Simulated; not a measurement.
# YB2Co3, PBE: a self-consistent calculation at fixed positions

Program: an electronic-structure code (development build), plane waves with its own PAW datasets. The cell is a known structure type with other elements put in, then strained and with its atoms displaced. It was generated, and needn't be a real material.

## Input

Lengths are in Å, energies in eV and positions fractional. Keys for the starting density, mixing and convergence are left out.

```yaml
crystal:
  lattice:
    - [5.157474, 0.129944, -0.020337]
    - [-2.466202, 4.483455, -0.004533]
    - [-0.011235, -0.009379, 2.859162]
  atoms:
    - { symbol: "Y", position: [0.980697, 0.960552, 0.952075] }
    - { symbol: B, position: [0.390068, 0.680675, 0.030931] }
    - { symbol: B, position: [0.701097, 0.343713, 0.084693] }
    - { symbol: Co, position: [0.486362, 0.018285, 0.511928] }
    - { symbol: Co, position: [0.491146, 0.478038, 0.469348] }
    - { symbol: Co, position: [0.977357, 0.474969, 0.449216] }
kpoints:
  mp_grid: { grid: [4, 4, 6], shift: [0.0, 0.0, 0.5] }
magnetization:
  spin_polarized: false
scf:
  occupations: { method: fermi_dirac }
  lower_state_search: "off"
hamiltonian:
  pseudopotentials: { kind: paw }
  xc: pbe
basis:
  ecutwfc: 420
```

## Result

- Free energy: -19539.9744 eV per cell, -3256.6624 eV per atom (its zero depends on the PAW datasets)
- Energy extrapolated to zero smearing: -19539.9282 eV per cell
- Valence electrons: 68
- k-points at the start of the run: 48
- Spin: not polarised

Electrons near each atom are the smooth valence density's integral over a sphere (radii in Å: Y 1.40, B 1.15, Co 1.39). The spheres may overlap, only waves up to 11 Å⁻¹ are summed, and the values aren't ionic charges.

| Atom | Electrons |
|---|---|
| Y 1 | 9.11 |
| B 2 | 3.04 |
| B 3 | 3.80 |
| Co 4 | 17.28 |
| Co 5 | 17.55 |
| Co 6 | 17.46 |

Long-wave Fourier components of the smooth valence density, as its integral over the cell times exp(-iG·r), in electrons:

| h k l | d, Å | Re | Im |
|---|---|---|---|
| 1 0 0 | 4.581 | -9.55 | 1.67 |
| 0 1 0 | 4.544 | -9.23 | -4.01 |
| 1 -1 0 | 4.389 | -8.80 | -4.48 |
| 0 0 1 | 2.859 | -28.9 | -4.90 |
| 1 1 0 | 2.670 | -5.28 | -0.15 |
| 2 -1 0 | 2.576 | -5.91 | 0.96 |
| 1 -2 0 | 2.556 | -4.91 | -4.89 |
| 1 0 -1 | 2.436 | 13.7 | 1.37 |
| 0 1 -1 | 2.427 | 14.4 | -2.47 |
| 1 0 1 | 2.415 | 15.0 | 0.00 |
| 0 1 1 | 2.413 | 11.7 | 13.4 |
| 1 -1 -1 | 2.400 | 13.5 | 0.62 |
| 1 -1 1 | 2.392 | 13.4 | 4.78 |
| 2 0 0 | 2.291 | 34.2 | 7.21 |

This state isn't known to be the ground state.
